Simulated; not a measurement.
# Pd2Cl4, r2SCAN with spin-orbit coupling: a self-consistent calculation at fixed positions

Program: an electronic-structure code (development build), plane waves with its own PAW datasets. The cell matches entry 1010447 of the Crystallography Open Database, at 1.049 times its volume per atom.

## Input

Lengths are in Å, energies in eV and positions fractional. Keys for the starting density, mixing and convergence are left out.

```yaml
crystal:
  lattice:
    - [3.871176, 0.0, 0.0]
    - [0.0, 3.393629, 0.0]
    - [0.0, 0.0, 11.176623]
  atoms:
    - { symbol: Pd, position: [0.0, 0.5, 0.0] }
    - { symbol: Pd, position: [0.5, 0.0, 0.5] }
    - { symbol: Cl, position: [0.173, 0.0, 0.132] }
    - { symbol: Cl, position: [0.327, 0.5, 0.632] }
    - { symbol: Cl, position: [0.673, 0.5, 0.368] }
    - { symbol: Cl, position: [0.827, 0.0, 0.868] }
kpoints:
  mp_grid: { grid: [5, 5, 2], shift: [0.0, 0.5, 0.0] }
magnetization:
  noncollinear: true
  spin_orbit: true
scf:
  occupations: { method: fermi_dirac }
hamiltonian:
  pseudopotentials: { kind: paw_fr }
  xc: r2scan
basis:
  ecutwfc: 500
```

## Result

- Free energy: -18293.4012 eV per cell, -3048.9002 eV per atom (its zero depends on the PAW datasets)
- Energy extrapolated to zero smearing: -18293.3993 eV per cell
- Valence electrons: 64
- k-points at the start of the run: 18
- Spin: spinor wavefunctions, with every site's spin moment under 0.01 μB

Electrons near each atom are the smooth valence density's integral over a sphere (radii in Å: Pd 1.40, Cl 1.28). The spheres may overlap, only waves up to 11 Å⁻¹ are summed, and the values aren't ionic charges.

| Atom | Electrons |
|---|---|
| Pd 1 | 17.28 |
| Pd 2 | 17.28 |
| Cl 3 | 6.23 |
| Cl 4 | 6.23 |
| Cl 5 | 6.23 |
| Cl 6 | 6.23 |

Long-wave Fourier components of the smooth valence density, as its integral over the cell times exp(-iG·r), in electrons:

| h k l | d, Å | Re | Im |
|---|---|---|---|
| 0 0 2 | 5.588 | 29.2 | 0.00 |
| 1 0 1 | 3.658 | 31.7 | 0.00 |
| 1 0 -1 | 3.658 | 31.7 | 0.00 |
| 0 1 1 | 3.247 | -14.1 | 0.00 |
| 0 1 -1 | 3.247 | -14.1 | 0.00 |
| 1 0 2 | 3.182 | -12.9 | 0.00 |
| 1 0 -2 | 3.182 | 12.9 | 0.00 |
| 0 0 4 | 2.794 | 9.67 | 0.00 |
| 1 0 3 | 2.684 | 16.7 | 0.00 |
| 1 0 -3 | 2.684 | 16.7 | 0.00 |
| 1 1 0 | 2.552 | -15.2 | 0.00 |
| 1 -1 0 | 2.552 | -15.2 | 0.00 |
| 0 1 3 | 2.509 | -28.1 | 0.00 |
| 0 1 -3 | 2.509 | -28.1 | 0.00 |

This state isn't known to be the ground state.
